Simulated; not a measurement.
# La3Br3Ga, r2SCAN: a self-consistent calculation at fixed positions

Program: an electronic-structure code (development build), plane waves with its own PAW datasets. The cell matches entry 1532436 of the Crystallography Open Database, at 1.011 times its volume per atom.

## Input

Lengths are in Å, energies in eV and positions fractional. Keys for the starting density, mixing and convergence are left out.

```yaml
crystal:
  lattice:
    - [6.097091, 0.0, 0.0]
    - [0.0, 6.097091, 0.0]
    - [0.0, 0.0, 6.097091]
  atoms:
    - { symbol: La, position: [0.5, 0.5, 0.0] }
    - { symbol: La, position: [0.0, 0.5, 0.5] }
    - { symbol: La, position: [0.5, 0.0, 0.5] }
    - { symbol: Br, position: [0.5, 0.0, 0.0] }
    - { symbol: Br, position: [0.0, 0.5, 0.0] }
    - { symbol: Br, position: [0.0, 0.0, 0.5] }
    - { symbol: Ga, position: [0.5, 0.5, 0.5] }
kpoints:
  mp_grid: { grid: [3, 3, 3], shift: [0.5, 0.5, 0.5] }
magnetization:
  spin_polarized: false
scf:
  occupations: { method: fermi_dirac, width: 0.0536 }
  lower_state_search: "off"
hamiltonian:
  pseudopotentials: { kind: paw }
  xc: r2scan
basis:
  ecutwfc: 500
```

## Result

- Free energy: -30974.0971 eV per cell, -4424.8710 eV per atom (its zero depends on the PAW datasets)
- Energy extrapolated to zero smearing: -30974.0626 eV per cell
- Valence electrons: 67
- k-points at the start of the run: 4
- Spin: not polarised

Electrons near each atom are the smooth valence density's integral over a sphere (radii in Å: La 1.40, Br 1.40, Ga 1.40). The spheres may overlap, only waves up to 11 Å⁻¹ are summed, and the values aren't ionic charges.

| Atom | Electrons |
|---|---|
| La 1 | 8.20 |
| La 2 | 8.20 |
| La 3 | 8.20 |
| Br 4 | 6.18 |
| Br 5 | 6.18 |
| Br 6 | 6.18 |
| Ga 7 | 12.16 |

Long-wave Fourier components of the smooth valence density, as its integral over the cell times exp(-iG·r), in electrons:

| h k l | d, Å | Re | Im |
|---|---|---|---|
| 0 0 1 | 6.097 | -14.6 | 0.00 |
| 0 1 0 | 6.097 | -14.6 | 0.00 |
| 1 0 0 | 6.097 | -14.6 | 0.00 |
| 0 1 1 | 4.311 | 0.09 | 0.00 |
| 0 1 -1 | 4.311 | 0.09 | 0.00 |
| 1 0 1 | 4.311 | 0.09 | 0.00 |
| 1 0 -1 | 4.311 | 0.09 | 0.00 |
| 1 1 0 | 4.311 | 0.09 | 0.00 |
| 1 -1 0 | 4.311 | 0.09 | 0.00 |
| 1 1 1 | 3.520 | -5.85 | 0.00 |
| 1 1 -1 | 3.520 | -5.85 | 0.00 |
| 1 -1 1 | 3.520 | -5.85 | 0.00 |
| 1 -1 -1 | 3.520 | -5.85 | 0.00 |
| 0 0 2 | 3.049 | 30.3 | 0.00 |

This state isn't known to be the ground state.
